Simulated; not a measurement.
# Re2O12Sr4Zn2Hg2Se4Sn, r2SCAN: a self-consistent calculation at fixed positions

Program: an electronic-structure code (development build), plane waves with its own PAW datasets. The cell is a stack of two films. It was generated, and needn't be a real material.

## Input

Lengths are in Å, energies in eV and positions fractional. Keys for the starting density, mixing and convergence are left out.

```yaml
crystal:
  lattice:
    - [5.792768, 0.046871, -0.00917]
    - [0.005139, 5.836412, -0.021308]
    - [-0.023223, -0.054133, 14.228881]
  atoms:
    - { symbol: Re, position: [0.065022, 0.16011, 0.194608] }
    - { symbol: Re, position: [0.564324, 0.659297, 0.460416] }
    - { symbol: O, position: [0.817918, 0.403861, 0.190512] }
    - { symbol: O, position: [0.322021, 0.915698, 0.458781] }
    - { symbol: O, position: [0.298456, 0.91488, 0.190646] }
    - { symbol: O, position: [0.800989, 0.422717, 0.456187] }
    - { symbol: O, position: [0.834202, 0.915981, 0.175993] }
    - { symbol: O, position: [0.324187, 0.414381, 0.440088] }
    - { symbol: O, position: [0.099118, 0.203148, 0.067466] }
    - { symbol: O, position: [0.605761, 0.696419, 0.332621] }
    - { symbol: O, position: [0.303332, 0.408796, 0.205814] }
    - { symbol: O, position: [0.80747, 0.897076, 0.478741] }
    - { symbol: O, position: [0.526569, 0.619858, 0.050575] }
    - { symbol: O, position: [0.025042, 0.132873, 0.321458] }
    - { symbol: Sr, position: [0.570409, 0.161142, 0.061204] }
    - { symbol: Sr, position: [0.070845, 0.654487, 0.331716] }
    - { symbol: Sr, position: [0.067363, 0.648688, 0.060309] }
    - { symbol: Sr, position: [0.564074, 0.169541, 0.329] }
    - { symbol: Zn, position: [0.564552, 0.660814, 0.18673] }
    - { symbol: Zn, position: [0.054497, 0.154266, 0.454139] }
    - { symbol: Hg, position: [0.2503, 0.323091, 0.712146] }
    - { symbol: Hg, position: [0.259602, 0.823874, 0.917363] }
    - { symbol: Se, position: [0.516072, 0.042119, 0.624432] }
    - { symbol: Se, position: [0.540963, 0.594067, 0.797979] }
    - { symbol: Se, position: [0.984132, 0.630682, 0.622728] }
    - { symbol: Se, position: [0.956469, 0.069069, 0.806835] }
    - { symbol: Sn, position: [0.755296, 0.328451, 0.917339] }
kpoints:
  mp_grid: { grid: [3, 3, 2], shift: [0.0, 0.0, 0.5] }
magnetization:
  spin_polarized: false
scf:
  occupations: { method: fermi_dirac }
  lower_state_search: "off"
hamiltonian:
  pseudopotentials: { kind: paw }
  xc: r2scan
basis:
  ecutwfc: 500
```

## Result

- Free energy: -105066.8248 eV per cell, -3891.3639 eV per atom (its zero depends on the PAW datasets)
- Energy extrapolated to zero smearing: -105066.6079 eV per cell
- Valence electrons: 284
- k-points at the start of the run: 9
- Spin: not polarised

Electrons near each atom are the smooth valence density's integral over a sphere (radii in Å: Re 1.40, O 0.95, Sr 1.40, Zn 1.40, Hg 1.40, Se 1.40, Sn 1.40). The spheres may overlap, only waves up to 11 Å⁻¹ are summed, and the values aren't ionic charges.

| Atom | Electrons |
|---|---|
| Re 1 | 14.58 |
| Re 2 | 13.94 |
| O 3 | 5.71 |
| O 4 | 5.62 |
| O 5 | 5.71 |
| O 6 | 5.67 |
| O 7 | 5.71 |
| O 8 | 5.65 |
| O 9 | 5.74 |
| O 10 | 5.76 |
| O 11 | 5.70 |
| O 12 | 5.61 |
| O 13 | 5.58 |
| O 14 | 5.84 |
| Sr 15 | 8.15 |
| Sr 16 | 8.01 |
| Sr 17 | 8.13 |
| Sr 18 | 8.00 |
| Zn 19 | 11.58 |
| Zn 20 | 11.44 |
| Hg 21 | 18.64 |
| Hg 22 | 18.64 |
| Se 23 | 14.72 |
| Se 24 | 14.95 |
| Se 25 | 14.68 |
| Se 26 | 14.99 |
| Sn 27 | 12.43 |

Long-wave Fourier components of the smooth valence density, as its integral over the cell times exp(-iG·r), in electrons:

| h k l | d, Å | Re | Im |
|---|---|---|---|
| 0 0 1 | 14.229 | -4.20 | -11.0 |
| 0 0 2 | 7.114 | -12.5 | 2.41 |
| 0 1 0 | 5.836 | -2.01 | -2.38 |
| 1 0 0 | 5.793 | -0.19 | -12.1 |
| 0 1 -1 | 5.414 | -2.27 | 1.98 |
| 0 1 1 | 5.386 | 2.81 | -3.37 |
| 1 0 -1 | 5.371 | -6.98 | -0.99 |
| 1 0 1 | 5.359 | 10.7 | -8.63 |
| 0 0 3 | 4.743 | -25.6 | -12.0 |
| 0 1 -2 | 4.529 | 10.3 | 16.3 |
| 1 0 -2 | 4.499 | 0.85 | 10.0 |
| 0 1 2 | 4.496 | -2.55 | 19.7 |
| 1 0 2 | 4.485 | -10.2 | 6.66 |
| 1 1 0 | 4.130 | 14.6 | -37.4 |

This state isn't known to be the ground state.
